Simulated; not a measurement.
# F, PBE: a self-consistent calculation at fixed positions

Program: an electronic-structure code (development build), plane waves with its own PAW datasets. The system is an isolated atom, molecule or cluster in a periodic box.

## Input

Lengths are in Å, energies in eV and positions fractional. Keys for the starting density, mixing and convergence are left out.

```yaml
crystal:
  lattice:
    - [10.160781, 0.0, 0.0]
    - [0.0, 8.733545, 0.0]
    - [0.0, 0.0, 9.281579]
  atoms:
    - { symbol: F, position: [0.049273, 0.263237, 0.245656] }
kpoints:
  mp_grid: { grid: [1, 1, 1], shift: [0.0, 0.0, 0.0] }
magnetization:
  spin_polarized: false
scf:
  occupations: { method: fermi_dirac, width: 0.1466 }
  lower_state_search: "off"
hamiltonian:
  pseudopotentials: { kind: paw }
  xc: pbe
basis:
  ecutwfc: 420
```

## Result

- Free energy: -804.1560 eV per cell, -804.1560 eV per atom (its zero depends on the PAW datasets)
- Energy extrapolated to zero smearing: -803.9579 eV per cell
- Valence electrons: 7
- k-points at the start of the run: 1
- Spin: not polarised

Electrons near each atom are the smooth valence density's integral over a sphere (radii in Å: F 0.96). The spheres may overlap, only waves up to 11 Å⁻¹ are summed, and the values aren't ionic charges.

| Atom | Electrons |
|---|---|
| F 1 | 6.24 |

Long-wave Fourier components of the smooth valence density, as its integral over the cell times exp(-iG·r), in electrons:

| h k l | d, Å | Re | Im |
|---|---|---|---|
| 1 0 0 | 10.161 | 6.49 | -2.08 |
| 0 0 1 | 9.282 | 0.18 | -6.78 |
| 0 1 0 | 8.733 | -0.56 | -6.72 |
| 1 0 1 | 6.853 | -1.84 | -6.34 |
| 1 0 -1 | 6.853 | 2.18 | 6.23 |
| 1 1 0 | 6.623 | -2.52 | -6.07 |
| 1 -1 0 | 6.623 | 1.48 | 6.41 |
| 0 1 1 | 6.361 | -6.53 | 0.36 |
| 0 1 -1 | 6.361 | 6.50 | -0.72 |
| 1 1 1 | 5.391 | -5.95 | 2.28 |
| 1 1 -1 | 5.391 | 5.82 | -2.60 |
| 1 -1 1 | 5.391 | 6.25 | -1.26 |
| 1 -1 -1 | 5.391 | -6.17 | 1.60 |
| 2 0 0 | 5.080 | 5.13 | -3.66 |

This state isn't known to be the ground state.
